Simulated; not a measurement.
# Re2Li4O6, PBE: a self-consistent calculation at fixed positions

Program: an electronic-structure code (development build), plane waves with its own PAW datasets. The cell is strained, with displaced atoms. It was generated, and needn't be a real material.

## Input

Lengths are in Å, energies in eV and positions fractional. Keys for the starting density, mixing and convergence are left out.

```yaml
crystal:
  lattice:
    - [5.0187, 0.00685, -0.018068]
    - [-2.503418, 4.321724, 0.011003]
    - [-2.525289, 1.440542, 4.980712]
  atoms:
    - { symbol: Re, position: [0.00954, 0.02479, 0.974056] }
    - { symbol: Re, position: [0.52616, 0.488082, 0.515247] }
    - { symbol: Li, position: [0.311584, 0.694748, 0.918252] }
    - { symbol: Li, position: [0.851928, 0.173042, 0.444857] }
    - { symbol: Li, position: [0.15531, 0.832351, 0.493121] }
    - { symbol: Li, position: [0.68457, 0.328143, 0.011264] }
    - { symbol: O, position: [0.889129, 0.758913, 0.766856] }
    - { symbol: O, position: [0.246483, 0.367337, 0.764103] }
    - { symbol: O, position: [0.673817, 0.124169, 0.78352] }
    - { symbol: O, position: [0.768723, 0.618824, 0.25655] }
    - { symbol: O, position: [0.132973, 0.236918, 0.261544] }
    - { symbol: O, position: [0.396128, 0.908627, 0.253335] }
kpoints:
  mp_grid: { grid: [4, 4, 4], shift: [0.5, 0.0, 0.0] }
magnetization:
  spin_polarized: false
scf:
  occupations: { method: fermi_dirac }
  lower_state_search: "off"
hamiltonian:
  pseudopotentials: { kind: paw }
  xc: pbe
basis:
  ecutwfc: 420
```

## Result

- Free energy: -25961.8901 eV per cell, -2163.4908 eV per atom (its zero depends on the PAW datasets)
- Energy extrapolated to zero smearing: -25961.8090 eV per cell
- Valence electrons: 78
- k-points at the start of the run: 32
- Spin: not polarised

Electrons near each atom are the smooth valence density's integral over a sphere (radii in Å: Re 1.40, Li 1.40, O 0.95). The spheres may overlap, only waves up to 11 Å⁻¹ are summed, and the values aren't ionic charges.

| Atom | Electrons |
|---|---|
| Re 1 | 15.10 |
| Re 2 | 13.95 |
| Li 3 | 3.30 |
| Li 4 | 3.59 |
| Li 5 | 3.87 |
| Li 6 | 3.73 |
| O 7 | 5.84 |
| O 8 | 5.87 |
| O 9 | 5.94 |
| O 10 | 5.73 |
| O 11 | 5.77 |
| O 12 | 5.70 |

Long-wave Fourier components of the smooth valence density, as the integral over the cell of the density times exp(-iG·r), in electrons:

| h k l | d, Å | Re | Im |
|---|---|---|---|
| 0 0 1 | 4.971 | 1.06 | 2.69 |
| 1 -1 -1 | 4.171 | 1.52 | 0.51 |
| 1 0 0 | 4.166 | 2.58 | 1.95 |
| 0 1 0 | 4.153 | 1.60 | -3.48 |
| 1 0 -1 | 3.764 | 18.1 | -2.43 |
| 0 1 1 | 3.743 | 18.3 | -1.96 |
| 1 -1 0 | 3.737 | 18.9 | -1.78 |
| 1 -1 -2 | 2.836 | 10.6 | -1.52 |
| 0 1 -1 | 2.823 | 10.6 | -0.48 |
| 1 0 1 | 2.822 | 8.96 | 0.75 |
| 2 -1 -1 | 2.509 | 8.78 | -2.22 |
| 1 1 0 | 2.503 | 8.62 | -1.96 |
| 1 -2 -1 | 2.497 | 8.46 | -2.05 |
| 0 0 2 | 2.486 | -4.59 | 7.53 |

This state isn't known to be the ground state.
